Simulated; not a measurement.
# Na3F3O3Mo, PBE: a self-consistent calculation at fixed positions

Program: an electronic-structure code (development build), plane waves with its own PAW datasets. The cell is strained, with displaced atoms. It was generated, and needn't be a real material.

## Input

Lengths are in Å, energies in eV and positions fractional. Keys for the starting density, mixing and convergence are left out.

```yaml
crystal:
  lattice:
    - [0.017331, -3.423546, 4.775914]
    - [2.711851, -1.616219, -4.616439]
    - [5.854818, -0.006705, 0.017222]
  atoms:
    - { symbol: Na, position: [0.231384, 0.452308, 0.310942] }
    - { symbol: F, position: [0.826992, 0.968308, 0.684026] }
    - { symbol: F, position: [0.348366, 0.177933, 0.689683] }
    - { symbol: F, position: [0.132809, 0.491338, 0.688727] }
    - { symbol: O, position: [0.253384, 0.152967, 0.157977] }
    - { symbol: O, position: [0.689526, 0.941321, 0.148186] }
    - { symbol: O, position: [0.906784, 0.599715, 0.142359] }
    - { symbol: Mo, position: [0.999705, 0.994709, 0.000541] }
    - { symbol: Na, position: [0.731616, 0.466472, 0.792903] }
    - { symbol: Na, position: [0.506645, 0.012931, 0.470585] }
kpoints:
  mp_grid: { grid: [4, 5, 4], shift: [0.5, 0.0, 0.5] }
magnetization:
  spin_polarized: false
scf:
  occupations: { method: fermi_dirac }
  lower_state_search: "off"
hamiltonian:
  pseudopotentials: { kind: paw }
  xc: pbe
basis:
  ecutwfc: 420
```

## Result

- Free energy: -13551.0801 eV per cell, -1355.1080 eV per atom (its zero depends on the PAW datasets)
- Energy extrapolated to zero smearing: -13551.0801 eV per cell
- Valence electrons: 80
- k-points at the start of the run: 40
- Spin: not polarised

Electrons near each atom are the smooth valence density's integral over a sphere (radii in Å: Na 1.40, F 0.96, O 0.95, Mo 1.40). The spheres may overlap, only waves up to 11 Å⁻¹ are summed, and the values aren't ionic charges.

| Atom | Electrons |
|---|---|
| Na 1 | 8.36 |
| F 2 | 6.72 |
| F 3 | 6.72 |
| F 4 | 6.73 |
| O 5 | 5.67 |
| O 6 | 5.67 |
| O 7 | 5.79 |
| Mo 8 | 13.89 |
| Na 9 | 8.30 |
| Na 10 | 8.37 |

Long-wave Fourier components of the smooth valence density, as its integral over the cell times exp(-iG·r), in electrons:

| h k l | d, Å | Re | Im |
|---|---|---|---|
| 0 0 1 | 4.845 | 4.29 | 3.49 |
| 1 0 0 | 4.806 | 8.73 | -1.39 |
| 1 -1 0 | 4.671 | 8.81 | 0.81 |
| 0 1 1 | 4.609 | 8.43 | 1.12 |
| 1 0 1 | 4.159 | 8.30 | 8.85 |
| 1 -1 -1 | 4.128 | 8.30 | -8.11 |
| 0 1 0 | 4.005 | 8.76 | -8.02 |
| 1 0 -1 | 2.962 | 20.9 | 5.85 |
| 2 -1 0 | 2.937 | 14.5 | 1.00 |
| 0 1 2 | 2.923 | 20.9 | -4.23 |
| 1 -1 1 | 2.909 | 20.1 | -7.05 |
| 1 1 1 | 2.862 | 14.6 | -0.21 |
| 1 -2 -1 | 2.795 | 15.6 | -3.71 |
| 1 -1 -2 | 2.526 | -2.00 | 4.06 |

This state isn't known to be the ground state.
